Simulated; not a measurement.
# Sn6Gd2, PBE: a self-consistent calculation at fixed positions

Program: an electronic-structure code (development build), plane waves with its own PAW datasets. The cell matches entry 1523859 of the Crystallography Open Database, at 0.989 times its volume per atom.

## Input

Lengths are in Å, energies in eV and positions fractional. Keys for the starting density, mixing and convergence are left out.

```yaml
crystal:
  lattice:
    - [4.65247187, 0.0, 4.65247187]
    - [0.0, 4.65247187, 0.0]
    - [4.65247187, 0.0, -4.65247187]
  atoms:
    - { symbol: Sn, position: [0.25, 0.5, 0.75] }
    - { symbol: Sn, position: [0.75, 0.5, 0.25] }
    - { symbol: Sn, position: [0.0, 0.0, 0.5] }
    - { symbol: Sn, position: [0.5, 0.0, 0.0] }
    - { symbol: Sn, position: [0.25, 0.5, 0.25] }
    - { symbol: Sn, position: [0.75, 0.5, 0.75] }
    - { symbol: Gd, position: [0.0, 0.0, 0.0] }
    - { symbol: Gd, position: [0.5, 0.0, 0.5] }
kpoints:
  mp_grid: { grid: [3, 4, 3], shift: [0.0, 0.5, 0.0] }
magnetization:
  spin_polarized: true
scf:
  occupations: { method: fermi_dirac }
hamiltonian:
  pseudopotentials: { kind: paw }
  xc: pbe
basis:
  ecutwfc: 420
```

## Result

- Free energy: -54813.7045 eV per cell, -6851.7131 eV per atom (its zero depends on the PAW datasets)
- Energy extrapolated to zero smearing: -54813.6247 eV per cell
- Valence electrons: 120
- k-points at the start of the run: 18 (the crystal's symmetry wasn't imposed)
- Spin: collinear
- Total spin moment of the cell: about 0.0 μB

Electrons near each atom are the smooth valence density's integral over a sphere (radii in Å: Sn 1.40, Gd 1.40). The spheres may overlap, only waves up to 11 Å⁻¹ are summed, and the values aren't ionic charges. The spin moments are the program's own, from other spheres that don't overlap.

| Atom | Electrons | Spin moment, μB |
|---|---|---|
| Sn 1 | 12.26 | 0.00 |
| Sn 2 | 12.26 | 0.00 |
| Sn 3 | 12.27 | 0.00 |
| Sn 4 | 12.27 | 0.00 |
| Sn 5 | 12.26 | 0.00 |
| Sn 6 | 12.26 | 0.00 |
| Gd 7 | 15.77 | -6.90 |
| Gd 8 | 15.77 | 6.90 |

Long-wave Fourier components of the smooth valence density, as its integral over the cell times exp(-iG·r), in electrons:

| h k l | d, Å | Re | Im |
|---|---|---|---|
| 0 1 0 | 4.652 | 6.02 | 0.00 |
| 1 0 1 | 4.652 | 6.00 | 0.00 |
| 1 0 -1 | 4.652 | 6.00 | 0.00 |
| 0 0 2 | 3.290 | 4.73 | 0.00 |
| 1 1 1 | 3.290 | 4.72 | 0.00 |
| 1 1 -1 | 3.290 | 4.72 | 0.00 |
| 1 -1 1 | 3.290 | 4.72 | 0.00 |
| 1 -1 -1 | 3.290 | 4.72 | 0.00 |
| 2 0 0 | 3.290 | 4.73 | 0.00 |
| 0 1 2 | 2.686 | 62.8 | 0.00 |
| 0 1 -2 | 2.686 | 62.8 | 0.00 |
| 2 1 0 | 2.686 | 62.8 | 0.00 |
| 2 -1 0 | 2.686 | 62.8 | 0.00 |
| 0 2 0 | 2.326 | 53.8 | 0.00 |

This state isn't known to be the ground state.
